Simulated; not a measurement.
# Si2Co2Dy, PBE: a self-consistent calculation at fixed positions

Program: an electronic-structure code (development build), plane waves with its own PAW datasets. The cell matches entry 1521867 of the Crystallography Open Database, at 0.983 times its volume per atom.

## Input

Lengths are in Å, energies in eV and positions fractional. Keys for the starting density, mixing and convergence are left out.

```yaml
crystal:
  lattice:
    - [0.0, 3.862353, 0.0]
    - [3.862353, 0.0, 0.0]
    - [1.931176, 1.931176, -4.845588]
  atoms:
    - { symbol: Si, position: [0.38, 0.38, 0.24] }
    - { symbol: Si, position: [0.62, 0.62, 0.76] }
    - { symbol: Co, position: [0.75, 0.25, 0.5] }
    - { symbol: Co, position: [0.25, 0.75, 0.5] }
    - { symbol: Dy, position: [0.0, 0.0, 0.0] }
kpoints:
  mp_grid: { grid: [5, 5, 4], shift: [0.5, 0.5, 0.5] }
magnetization:
  spin_polarized: false
scf:
  occupations: { method: fermi_dirac }
  lower_state_search: "off"
hamiltonian:
  pseudopotentials: { kind: paw }
  xc: pbe
basis:
  ecutwfc: 420
```

## Result

- Free energy: -22129.4763 eV per cell, -4425.8953 eV per atom (its zero depends on the PAW datasets)
- Energy extrapolated to zero smearing: -22129.0777 eV per cell
- Valence electrons: 62
- k-points at the start of the run: 30
- Spin: not polarised

Electrons near each atom are the smooth valence density's integral over a sphere (radii in Å: Si 1.40, Co 1.39, Dy 1.40). The spheres may overlap, only waves up to 11 Å⁻¹ are summed, and the values aren't ionic charges.

| Atom | Electrons |
|---|---|
| Si 1 | 3.88 |
| Si 2 | 3.88 |
| Co 3 | 17.10 |
| Co 4 | 17.10 |
| Dy 5 | 18.03 |

Long-wave Fourier components of the smooth valence density, as its integral over the cell times exp(-iG·r), in electrons:

| h k l | d, Å | Re | Im |
|---|---|---|---|
| 0 0 1 | 4.846 | -13.4 | 0.00 |
| 0 1 0 | 3.588 | 11.8 | 0.00 |
| 1 0 0 | 3.588 | 11.8 | 0.00 |
| 0 1 1 | 3.588 | 11.8 | 0.00 |
| 1 0 1 | 3.588 | 11.8 | 0.00 |
| 1 1 1 | 2.731 | -10.6 | 0.00 |
| 1 -1 0 | 2.731 | -10.6 | 0.00 |
| 0 1 -1 | 2.478 | 11.5 | 0.00 |
| 0 1 2 | 2.478 | 11.5 | 0.00 |
| 1 0 2 | 2.478 | 11.5 | 0.00 |
| 1 0 -1 | 2.478 | 11.5 | 0.00 |
| 0 0 2 | 2.423 | 31.7 | 0.00 |
| 1 1 0 | 2.379 | 32.3 | 0.00 |
| 1 1 2 | 2.379 | 32.3 | 0.00 |

This state isn't known to be the ground state.
